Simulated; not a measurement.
# NdCr3Se7, PBEsol: a self-consistent calculation at fixed positions

Program: an electronic-structure code (development build), plane waves with its own PAW datasets. The cell is a known structure type with other elements put in, at an estimated volume. It was generated, and needn't be a real material.

## Input

Lengths are in Å, energies in eV and positions fractional. Keys for the starting density, mixing and convergence are left out.

```yaml
crystal:
  lattice:
    - [0.0, 5.297333, 0.0]
    - [5.681129, -2.648666, 4.346775]
    - [5.681129, 2.648666, -4.346775]
  atoms:
    - { symbol: Nd, position: [0.0, 0.0, 0.0] }
    - { symbol: Cr, position: [0.38448, 0.62425, 0.85529] }
    - { symbol: Cr, position: [0.38448, 0.14471, 0.37575] }
    - { symbol: Cr, position: [0.09192, 0.59192, 0.40808] }
    - { symbol: Se, position: [0.70443, 0.79998, 0.39112] }
    - { symbol: Se, position: [0.70443, 0.60888, 0.20002] }
    - { symbol: Se, position: [0.04156, 0.27529, 0.19217] }
    - { symbol: Se, position: [0.04156, 0.80783, 0.72471] }
    - { symbol: Se, position: [0.49643, 0.29119, 0.70881] }
    - { symbol: Se, position: [0.08595, 0.29119, 0.70881] }
    - { symbol: Se, position: [0.43944, 0.93944, 0.06056] }
kpoints:
  mp_grid: { grid: [4, 3, 3], shift: [0.5, 0.5, 0.5] }
magnetization:
  spin_polarized: false
scf:
  occupations: { method: fermi_dirac }
  lower_state_search: "off"
hamiltonian:
  pseudopotentials: { kind: paw }
  xc: pbesol
basis:
  ecutwfc: 420
```

## Result

- Free energy: -55244.9561 eV per cell, -5022.2687 eV per atom (its zero depends on the PAW datasets)
- Energy extrapolated to zero smearing: -55244.2560 eV per cell
- Valence electrons: 168
- k-points at the start of the run: 12
- Spin: not polarised

Electrons near each atom are the smooth valence density's integral over a sphere (radii in Å: Nd 1.40, Cr 1.40, Se 1.40). The spheres may overlap, only waves up to 11 Å⁻¹ are summed, and the values aren't ionic charges.

| Atom | Electrons |
|---|---|
| Nd 1 | 11.88 |
| Cr 2 | 12.63 |
| Cr 3 | 12.63 |
| Cr 4 | 12.67 |
| Se 5 | 15.13 |
| Se 6 | 15.13 |
| Se 7 | 14.90 |
| Se 8 | 14.90 |
| Se 9 | 15.18 |
| Se 10 | 15.18 |
| Se 11 | 15.04 |

Long-wave Fourier components of the smooth valence density, as its integral over the cell times exp(-iG·r), in electrons:

| h k l | d, Å | Re | Im |
|---|---|---|---|
| 0 0 1 | 6.904 | 2.19 | -5.43 |
| 0 1 0 | 6.904 | 2.19 | 5.43 |
| 0 1 1 | 5.681 | 23.8 | 0.00 |
| 1 0 1 | 4.801 | 18.8 | 0.00 |
| 1 -1 0 | 4.801 | 18.8 | 0.00 |
| 1 -1 1 | 4.524 | 6.19 | 14.9 |
| 1 0 0 | 4.524 | 6.19 | -14.9 |
| 0 1 -1 | 4.347 | 4.28 | 6.75 |
| 1 -2 0 | 3.539 | -6.26 | -11.3 |
| 1 0 2 | 3.539 | -6.26 | -11.3 |
| 1 1 1 | 3.539 | -6.26 | 11.3 |
| 1 -1 -1 | 3.539 | -6.26 | 11.3 |
| 0 1 2 | 3.472 | 1.79 | 13.5 |
| 0 2 1 | 3.472 | 1.79 | -13.5 |

This state isn't known to be the ground state.
